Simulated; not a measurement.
# Rb4Ge2As4, r2SCAN: a self-consistent calculation at fixed positions

Program: an electronic-structure code (development build), plane waves with its own PAW datasets. The cell is a known structure type with other elements put in, then strained and with its atoms displaced. It was generated, and needn't be a real material.

## Input

Lengths are in Å, energies in eV and positions fractional. Keys for the starting density, mixing and convergence are left out.

```yaml
crystal:
  lattice:
    - [0.07627, 0.040976, 6.623331]
    - [6.595482, -3.58243, 3.366431]
    - [6.474244, 3.498127, -3.212902]
  atoms:
    - { symbol: Rb, position: [0.343712, 0.010024, 0.708767] }
    - { symbol: Rb, position: [0.662847, 0.984084, 0.310536] }
    - { symbol: Rb, position: [0.147537, 0.716255, 0.020344] }
    - { symbol: Rb, position: [0.800709, 0.340058, 0.972492] }
    - { symbol: Ge, position: [0.233482, 0.498077, 0.515918] }
    - { symbol: Ge, position: [0.728836, 0.513365, 0.493699] }
    - { symbol: As, position: [0.310137, 0.791174, 0.4036] }
    - { symbol: As, position: [0.699125, 0.212133, 0.557499] }
    - { symbol: As, position: [0.147612, 0.436385, 0.762662] }
    - { symbol: As, position: [0.814252, 0.588619, 0.22011] }
kpoints:
  mp_grid: { grid: [4, 3, 3], shift: [0.0, 0.5, 0.0] }
magnetization:
  spin_polarized: false
scf:
  occupations: { method: fermi_dirac, width: 0.0332 }
  lower_state_search: "off"
hamiltonian:
  pseudopotentials: { kind: paw }
  xc: r2scan
basis:
  ecutwfc: 500
```

## Result

- Free energy: -41180.1863 eV per cell, -4118.0186 eV per atom (its zero depends on the PAW datasets)
- Energy extrapolated to zero smearing: -41180.1863 eV per cell
- Valence electrons: 124
- k-points at the start of the run: 19
- Spin: not polarised

Electrons near each atom are the smooth valence density's integral over a sphere (radii in Å: Rb 1.40, Ge 1.40, As 1.40). The spheres may overlap, only waves up to 11 Å⁻¹ are summed, and the values aren't ionic charges.

| Atom | Electrons |
|---|---|
| Rb 1 | 7.49 |
| Rb 2 | 7.49 |
| Rb 3 | 7.49 |
| Rb 4 | 7.48 |
| Ge 5 | 13.04 |
| Ge 6 | 13.14 |
| As 7 | 14.14 |
| As 8 | 14.03 |
| As 9 | 14.29 |
| As 10 | 14.19 |

Long-wave Fourier components of the smooth valence density, as its integral over the cell times exp(-iG·r), in electrons:

| h k l | d, Å | Re | Im |
|---|---|---|---|
| 0 1 1 | 6.533 | 34.1 | -0.43 |
| 0 1 0 | 6.287 | -33.6 | 3.97 |
| 0 0 1 | 6.219 | -35.7 | -1.42 |
| 1 1 0 | 5.963 | -0.66 | -1.98 |
| 1 0 -1 | 5.851 | -3.56 | -3.81 |
| 1 0 0 | 4.880 | 2.59 | 2.82 |
| 1 1 -1 | 4.819 | 0.72 | 1.37 |
| 1 2 0 | 3.927 | 25.3 | 0.14 |
| 1 1 1 | 3.925 | -20.7 | -3.93 |
| 1 -1 -1 | 3.894 | 24.8 | -2.88 |
| 1 0 -2 | 3.831 | -18.1 | 8.20 |
| 0 2 1 | 3.737 | -24.6 | 9.04 |
| 0 1 2 | 3.694 | -22.9 | 0.30 |
| 1 2 1 | 3.679 | -2.87 | 0.66 |

This state isn't known to be the ground state.
